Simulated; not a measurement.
# Ce4Cu4Mg2, PBE: a self-consistent calculation at fixed positions

Program: an electronic-structure code (development build), plane waves with its own PAW datasets. The cell is a known structure type with other elements put in, at an estimated volume. It was generated, and needn't be a real material.

## Input

Lengths are in Å, energies in eV and positions fractional. Keys for the starting density, mixing and convergence are left out.

```yaml
crystal:
  lattice:
    - [7.781272, 0.0, 0.0]
    - [0.0, 7.781272, 0.0]
    - [0.0, 0.0, 3.816818]
  atoms:
    - { symbol: Ce, position: [0.17159, 0.67159, 0.5] }
    - { symbol: Ce, position: [0.32841, 0.17159, 0.5] }
    - { symbol: Ce, position: [0.82841, 0.32841, 0.5] }
    - { symbol: Ce, position: [0.67159, 0.82841, 0.5] }
    - { symbol: Cu, position: [0.37839, 0.87839, 0.0] }
    - { symbol: Cu, position: [0.12161, 0.37839, 0.0] }
    - { symbol: Cu, position: [0.62161, 0.12161, 0.0] }
    - { symbol: Cu, position: [0.87839, 0.62161, 0.0] }
    - { symbol: Mg, position: [0.0, 0.0, 0.0] }
    - { symbol: Mg, position: [0.5, 0.5, 0.0] }
kpoints:
  mp_grid: { grid: [3, 3, 5], shift: [0.0, 0.0, 0.0] }
magnetization:
  spin_polarized: true
  magnetic_field: 9.64
scf:
  occupations: { method: fermi_dirac }
hamiltonian:
  pseudopotentials: { kind: paw }
  xc: pbe
basis:
  ecutwfc: 420
```

## Result

- Free energy: -56652.1020 eV per cell, -5665.2102 eV per atom (its zero depends on the PAW datasets)
- Energy extrapolated to zero smearing: -56651.6607 eV per cell
- Valence electrons: 144
- k-points at the start of the run: 9
- Spin: collinear
- Total spin moment of the cell: about 3.1 μB

Electrons near each atom are the smooth valence density's integral over a sphere (radii in Å: Ce 1.40, Cu 1.40, Mg 1.40). The spheres may overlap, only waves up to 11 Å⁻¹ are summed, and the values aren't ionic charges. The spin moments are the program's own, from other spheres that don't overlap.

| Atom | Electrons | Spin moment, μB |
|---|---|---|
| Ce 1 | 9.31 | 0.64 |
| Ce 2 | 9.31 | 0.64 |
| Ce 3 | 9.31 | 0.64 |
| Ce 4 | 9.31 | 0.64 |
| Cu 5 | 18.54 | 0.00 |
| Cu 6 | 18.54 | 0.00 |
| Cu 7 | 18.54 | 0.00 |
| Cu 8 | 18.54 | 0.00 |
| Mg 9 | 8.93 | 0.01 |
| Mg 10 | 8.93 | 0.01 |

Long-wave Fourier components of the smooth valence density, as its integral over the cell times exp(-iG·r), in electrons:

| h k l | d, Å | Re | Im |
|---|---|---|---|
| 1 1 0 | 5.502 | -26.6 | 0.00 |
| 1 -1 0 | 5.502 | -26.6 | 0.00 |
| 0 2 0 | 3.891 | 4.14 | 0.00 |
| 2 0 0 | 3.891 | 4.14 | 0.00 |
| 0 0 1 | 3.817 | 54.1 | 0.00 |
| 1 2 0 | 3.480 | 26.1 | 0.00 |
| 1 -2 0 | 3.480 | -26.1 | 0.00 |
| 2 1 0 | 3.480 | -26.1 | 0.00 |
| 2 -1 0 | 3.480 | 26.1 | 0.00 |
| 1 1 1 | 3.136 | -12.1 | 0.00 |
| 1 1 -1 | 3.136 | -12.1 | 0.00 |
| 1 -1 1 | 3.136 | -12.1 | 0.00 |
| 1 -1 -1 | 3.136 | -12.1 | 0.00 |
| 2 2 0 | 2.751 | 18.4 | 0.00 |

This state isn't known to be the ground state. An open f shell has many self-consistent states, and a run often ends in a higher one.
